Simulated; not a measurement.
# Os2Si2Sm, RPBE: a self-consistent calculation at fixed positions

Program: an electronic-structure code (development build), plane waves with its own PAW datasets. The cell is strained, with displaced atoms. It was generated, and needn't be a real material.

## Input

Lengths are in Å, energies in eV and positions fractional. Keys for the starting density, mixing and convergence are left out.

```yaml
crystal:
  lattice:
    - [0.029627, 4.039092, 0.05461]
    - [4.012822, 0.029627, 0.063883]
    - [1.945685, 1.969785, -4.581889]
  atoms:
    - { symbol: Os, position: [0.752498, 0.271738, 0.486566] }
    - { symbol: Os, position: [0.242511, 0.750313, 0.522768] }
    - { symbol: Si, position: [0.394996, 0.429385, 0.233756] }
    - { symbol: Si, position: [0.631086, 0.637402, 0.735813] }
    - { symbol: Sm, position: [0.944293, 0.998917, 0.005585] }
kpoints:
  mp_grid: { grid: [5, 5, 4], shift: [0.5, 0.5, 0.5] }
magnetization:
  spin_polarized: false
scf:
  occupations: { method: fermi_dirac, width: 0.0415 }
  lower_state_search: "off"
hamiltonian:
  pseudopotentials: { kind: paw }
  xc: rpbe
basis:
  ecutwfc: 420
```

## Result

- Free energy: -32325.1832 eV per cell, -6465.0366 eV per atom (its zero depends on the PAW datasets)
- Energy extrapolated to zero smearing: -32325.1294 eV per cell
- Valence electrons: 56
- k-points at the start of the run: 50
- Spin: not polarised

Electrons near each atom are the smooth valence density's integral over a sphere (radii in Å: Os 1.40, Si 1.40, Sm 1.40). The spheres may overlap, only waves up to 11 Å⁻¹ are summed, and the values aren't ionic charges.

| Atom | Electrons |
|---|---|
| Os 1 | 15.43 |
| Os 2 | 15.45 |
| Si 3 | 4.45 |
| Si 4 | 4.80 |
| Sm 5 | 13.93 |

Long-wave Fourier components of the smooth valence density, as the integral over the cell of the density times exp(-iG·r), in electrons:

| h k l | d, Å | Re | Im |
|---|---|---|---|
| 0 0 1 | 4.638 | -12.9 | 0.33 |
| 1 0 0 | 3.739 | 7.88 | 3.87 |
| 0 1 0 | 3.725 | 6.14 | 0.80 |
| 1 0 1 | 3.666 | 9.27 | 3.17 |
| 0 1 1 | 3.639 | 7.18 | 0.05 |
| 1 1 1 | 2.866 | -7.65 | 3.68 |
| 1 -1 0 | 2.826 | -7.57 | 1.54 |
| 1 0 -1 | 2.488 | 5.14 | 2.40 |
| 0 1 -1 | 2.487 | 10.3 | -0.02 |
| 1 1 0 | 2.485 | 21.1 | 1.59 |
| 1 0 2 | 2.423 | 4.48 | 2.05 |
| 1 -1 1 | 2.417 | 20.2 | 2.83 |
| 0 1 2 | 2.412 | 9.65 | -0.73 |
| 1 -1 -1 | 2.409 | 19.9 | 4.02 |

This state isn't known to be the ground state. Spin polarisation was switched off, and a magnetic state may lie much lower.
